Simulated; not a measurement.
# RuAl, r2SCAN0: a self-consistent calculation at fixed positions

Program: an electronic-structure code (development build), plane waves with its own PAW datasets. The cell is a known structure type with other elements put in, then strained and with its atoms displaced. It was generated, and needn't be a real material.

## Input

Lengths are in Å, energies in eV and positions fractional. Keys for the starting density, mixing and convergence are left out.

```yaml
crystal:
  lattice:
    - [3.057629, -0.049475, -0.001257]
    - [-0.049475, 3.019276, -0.029532]
    - [-0.001257, -0.029532, 3.038076]
  atoms:
    - { symbol: Ru, position: [0.421698, 0.505717, 0.555165], spin: 2.0 }
    - { symbol: Al, position: [0.995309, 0.999877, 0.987766] }
kpoints:
  mp_grid: { grid: [6, 6, 6], shift: [0, 0, 0] }
magnetization:
  spin_polarized: true
scf:
  occupations: { method: fermi_dirac }
hamiltonian:
  pseudopotentials: { kind: paw }
  xc: r2scan0
basis:
  ecutwfc: 500
```

## Result

- Free energy: -6430.5405 eV per cell, -3215.2702 eV per atom (its zero depends on the PAW datasets)
- Energy extrapolated to zero smearing: -6430.5367 eV per cell
- Valence electrons: 19
- k-points at the start of the run: 112
- Spin: collinear
- Total spin moment of the cell: about 0.4 μB

Electrons near each atom are the smooth valence density's integral over a sphere (radii in Å: Ru 1.40, Al 1.40). The spheres may overlap, only waves up to 11 Å⁻¹ are summed, and the values aren't ionic charges. The spin moments are the program's own, from other spheres that don't overlap.

| Atom | Electrons | Spin moment, μB |
|---|---|---|
| Ru 1 | 15.38 | 0.39 |
| Al 2 | 2.60 | -0.02 |

Long-wave Fourier components of the smooth valence density, as its integral over the cell times exp(-iG·r), in electrons:

| h k l | d, Å | Re | Im |
|---|---|---|---|
| 1 0 0 | 3.056 | -8.13 | -4.71 |
| 0 0 1 | 3.038 | -8.69 | 3.44 |
| 0 1 0 | 3.018 | -9.22 | 0.35 |
| 1 -1 0 | 2.183 | 5.63 | 3.31 |
| 0 1 -1 | 2.162 | 6.10 | 1.98 |
| 1 0 -1 | 2.156 | 4.20 | 4.76 |
| 1 0 1 | 2.153 | 6.35 | 0.93 |
| 0 1 1 | 2.120 | 5.71 | -2.34 |
| 1 1 0 | 2.113 | 5.49 | 2.73 |
| 1 -1 1 | 1.784 | -4.79 | -0.86 |
| 1 -1 -1 | 1.762 | -3.09 | -3.48 |
| 1 1 -1 | 1.747 | -3.28 | -3.20 |
| 1 1 1 | 1.723 | -4.50 | -0.49 |
| 2 0 0 | 1.528 | 1.64 | 2.64 |

This state isn't known to be the ground state.
